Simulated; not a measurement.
# Lu2Co2Cl6, PBE: a self-consistent calculation at fixed positions

Program: an electronic-structure code (development build), plane waves with its own PAW datasets. The cell is a known structure type with other elements put in, then strained and with its atoms displaced. It was generated, and needn't be a real material.

## Input

Lengths are in Å, energies in eV and positions fractional. Keys for the starting density, mixing and convergence are left out.

```yaml
crystal:
  lattice:
    - [6.834884, 0.033559, -0.027195]
    - [-3.388379, 6.091567, -0.030761]
    - [-0.022776, -0.042897, 5.712752]
  atoms:
    - { symbol: Lu, position: [0.315107, 0.670911, 0.723802] }
    - { symbol: Lu, position: [0.703072, 0.347992, 0.31422] }
    - { symbol: Co, position: [0.013168, 0.009041, 0.027555] }
    - { symbol: Co, position: [0.010986, 0.016134, 0.51908] }
    - { symbol: Cl, position: [0.162363, 0.84279, 0.289283] }
    - { symbol: Cl, position: [0.338042, 0.152209, 0.762286] }
    - { symbol: Cl, position: [0.17344, 0.318498, 0.223314] }
    - { symbol: Cl, position: [0.855983, 0.143485, 0.775194] }
    - { symbol: Cl, position: [0.702633, 0.860548, 0.249698] }
    - { symbol: Cl, position: [0.852894, 0.716831, 0.72446] }
kpoints:
  mp_grid: { grid: [3, 3, 3], shift: [0.0, 0.0, 0.0] }
magnetization:
  spin_polarized: false
scf:
  occupations: { method: fermi_dirac, width: 0.1198 }
  lower_state_search: "off"
hamiltonian:
  pseudopotentials: { kind: paw }
  xc: pbe
basis:
  ecutwfc: 420
```

## Result

- Free energy: -46197.6073 eV per cell, -4619.7607 eV per atom (its zero depends on the PAW datasets)
- Energy extrapolated to zero smearing: -46197.3298 eV per cell
- Valence electrons: 126
- k-points at the start of the run: 14
- Spin: not polarised

Electrons near each atom are the smooth valence density's integral over a sphere (radii in Å: Lu 1.40, Co 1.39, Cl 1.28). The spheres may overlap, only waves up to 11 Å⁻¹ are summed, and the values aren't ionic charges.

| Atom | Electrons |
|---|---|
| Lu 1 | 22.45 |
| Lu 2 | 22.46 |
| Co 3 | 16.87 |
| Co 4 | 16.87 |
| Cl 5 | 6.25 |
| Cl 6 | 6.22 |
| Cl 7 | 6.27 |
| Cl 8 | 6.30 |
| Cl 9 | 6.26 |
| Cl 10 | 6.29 |

Long-wave Fourier components of the smooth valence density, as its integral over the cell times exp(-iG·r), in electrons:

| h k l | d, Å | Re | Im |
|---|---|---|---|
| 0 1 0 | 6.108 | 18.3 | -0.67 |
| 1 0 0 | 5.989 | 24.1 | -1.78 |
| 1 -1 0 | 5.940 | 13.2 | 0.16 |
| 0 0 1 | 5.712 | -12.2 | 0.73 |
| 0 1 -1 | 4.203 | 31.4 | -0.84 |
| 1 0 -1 | 4.163 | -25.0 | -1.50 |
| 0 1 1 | 4.142 | -19.6 | 2.23 |
| 1 -1 1 | 4.118 | -15.5 | 4.11 |
| 1 -1 -1 | 4.117 | 29.7 | 6.76 |
| 1 0 1 | 4.105 | 30.8 | -7.80 |
| 1 1 0 | 3.513 | 54.8 | -5.55 |
| 1 -2 0 | 3.483 | 55.9 | 4.17 |
| 2 -1 0 | 3.417 | 53.5 | -1.24 |
| 0 2 0 | 3.054 | 0.24 | -0.96 |

This state isn't known to be the ground state.
